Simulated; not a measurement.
# Sr2PdO3, PBE +U with spin-orbit coupling: a self-consistent calculation at fixed positions

Program: an electronic-structure code (development build), plane waves with its own PAW datasets. The cell is strained, with displaced atoms. It was generated, and needn't be a real material.

## Input

Lengths are in Å, energies in eV and positions fractional. Keys for the starting density, mixing and convergence are left out.

```yaml
crystal:
  lattice:
    - [0.000429, 3.582723, -0.014001]
    - [4.169784, 0.000481, 0.108198]
    - [1.910136, 1.816965, -6.301322]
  atoms:
    - { symbol: Sr, position: [0.37154, 0.349919, 0.296138] }
    - { symbol: Sr, position: [0.614003, 0.61053, 0.671951] }
    - { symbol: Pd, position: [0.950664, 0.036077, 0.023254], spin: 1, spin_axis: [0.27965, 0.26601, -0.92252] }
    - { symbol: O, position: [0.986921, 0.467801, 0.006171] }
    - { symbol: O, position: [0.202703, 0.19708, 0.656235] }
    - { symbol: O, position: [0.892664, 0.849062, 0.305685] }
kpoints:
  mp_grid: { grid: [5, 5, 3], shift: [0.0, 0.0, 0.5] }
magnetization:
  noncollinear: true
  spin_orbit: true
scf:
  occupations: { method: cold, width: 0.125 }
hamiltonian:
  pseudopotentials: { kind: paw_fr }
  xc: pbe
  hubbard:
    projectors: all-electron-ortho-atomic
    sites: [{ species: Pd, l: d, u_eff: 1.59 }]
basis:
  ecutwfc: 420
```

## Result

- Free energy: -15769.1873 eV per cell, -2628.1979 eV per atom (its zero depends on the PAW datasets)
- Energy extrapolated to zero smearing: -15769.1873 eV per cell
- Valence electrons: 56
- k-points at the start of the run: 75
- Spin: spinor wavefunctions, with every site's spin moment under 0.01 μB

Electrons near each atom are the smooth valence density's integral over a sphere (radii in Å: Sr 1.40, Pd 1.40, O 0.95). The spheres may overlap, only waves up to 11 Å⁻¹ are summed, and the values aren't ionic charges.

| Atom | Electrons |
|---|---|
| Sr 1 | 8.20 |
| Sr 2 | 8.15 |
| Pd 3 | 17.97 |
| O 4 | 5.75 |
| O 5 | 5.62 |
| O 6 | 5.72 |

Eigenvalues of the Hubbard occupation matrices (spin and orbital together):

- Pd 3 4d: 0.50 0.50 0.93 0.93 0.99 0.99 0.99 0.99 0.99 0.99

Long-wave Fourier components of the smooth valence density, as the integral over the cell of the density times exp(-iG·r), in electrons:

| h k l | d, Å | Re | Im |
|---|---|---|---|
| 0 0 1 | 6.342 | 10.4 | -3.76 |
| 0 1 0 | 4.021 | 4.78 | -5.99 |
| 0 1 1 | 3.896 | 8.77 | -7.04 |
| 1 0 1 | 3.455 | 18.1 | 0.92 |
| 1 0 0 | 3.441 | 14.2 | 2.22 |
| 0 0 2 | 3.171 | 3.88 | -6.63 |
| 0 1 -1 | 3.050 | 7.28 | 0.57 |
| 0 1 2 | 2.891 | 5.12 | -4.13 |
| 1 0 2 | 2.744 | 14.5 | 2.79 |
| 1 0 -1 | 2.723 | 13.5 | 8.16 |
| 1 1 1 | 2.717 | 21.9 | -2.35 |
| 1 -1 0 | 2.715 | 21.4 | 3.99 |
| 1 -1 1 | 2.534 | -2.47 | 4.49 |
| 1 1 0 | 2.524 | 2.46 | 1.38 |

This state isn't known to be the ground state.
